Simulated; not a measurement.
# FeGeAg2S4, r2SCAN: a self-consistent calculation at fixed positions

Program: an electronic-structure code (development build), plane waves with its own PAW datasets. The cell is a known structure type with other elements put in, at an estimated volume. It was generated, and needn't be a real material.

## Input

Lengths are in Å, energies in eV and positions fractional. Keys for the starting density, mixing and convergence are left out.

```yaml
crystal:
  lattice:
    - [0.0, 5.56863, 0.0]
    - [5.56863, 0.0, 0.0]
    - [2.784315, 2.784315, -5.316393]
  atoms:
    - { symbol: Fe, position: [0.0, 0.0, 0.0] }
    - { symbol: Ge, position: [0.5, 0.5, 0.0] }
    - { symbol: Ag, position: [0.25, 0.75, 0.5] }
    - { symbol: Ag, position: [0.75, 0.25, 0.5] }
    - { symbol: S, position: [0.377, 0.377, 0.736] }
    - { symbol: S, position: [0.623, 0.113, 0.264] }
    - { symbol: S, position: [0.887, 0.887, 0.736] }
    - { symbol: S, position: [0.113, 0.623, 0.264] }
kpoints:
  mp_grid: { grid: [4, 4, 4], shift: [0.0, 0.0, 0.0] }
magnetization:
  spin_polarized: false
scf:
  occupations: { method: fermi_dirac }
  lower_state_search: "off"
hamiltonian:
  pseudopotentials: { kind: paw }
  xc: r2scan
basis:
  ecutwfc: 500
```

## Result

- Free energy: -27619.0356 eV per cell, -3452.3795 eV per atom (its zero depends on the PAW datasets)
- Energy extrapolated to zero smearing: -27618.9242 eV per cell
- Valence electrons: 92
- k-points at the start of the run: 13
- Spin: not polarised

Electrons near each atom are the smooth valence density's integral over a sphere (radii in Å: Fe 1.40, Ge 1.40, Ag 1.40, S 1.32). The spheres may overlap, only waves up to 11 Å⁻¹ are summed, and the values aren't ionic charges.

| Atom | Electrons |
|---|---|
| Fe 1 | 15.42 |
| Ge 2 | 12.75 |
| Ag 3 | 18.45 |
| Ag 4 | 18.45 |
| S 5 | 5.47 |
| S 6 | 5.47 |
| S 7 | 5.47 |
| S 8 | 5.47 |

Long-wave Fourier components of the smooth valence density, as its integral over the cell times exp(-iG·r), in electrons:

| h k l | d, Å | Re | Im |
|---|---|---|---|
| 0 0 1 | 5.316 | -8.31 | 0.00 |
| 0 1 0 | 4.933 | 2.49 | 0.00 |
| 0 1 1 | 4.933 | 2.49 | 0.00 |
| 1 0 0 | 4.933 | 2.49 | 0.00 |
| 1 0 1 | 4.933 | 2.49 | 0.00 |
| 1 1 1 | 3.938 | -5.82 | 0.00 |
| 1 -1 0 | 3.938 | -5.82 | 0.00 |
| 1 1 0 | 3.164 | 47.7 | 11.3 |
| 1 1 2 | 3.164 | 47.7 | -11.3 |
| 1 -1 1 | 3.164 | 47.7 | 11.3 |
| 1 -1 -1 | 3.164 | 47.7 | -11.3 |
| 0 1 2 | 2.990 | 1.59 | 0.00 |
| 0 1 -1 | 2.990 | 1.59 | 0.00 |
| 1 0 2 | 2.990 | 1.59 | 0.00 |

This state isn't known to be the ground state.
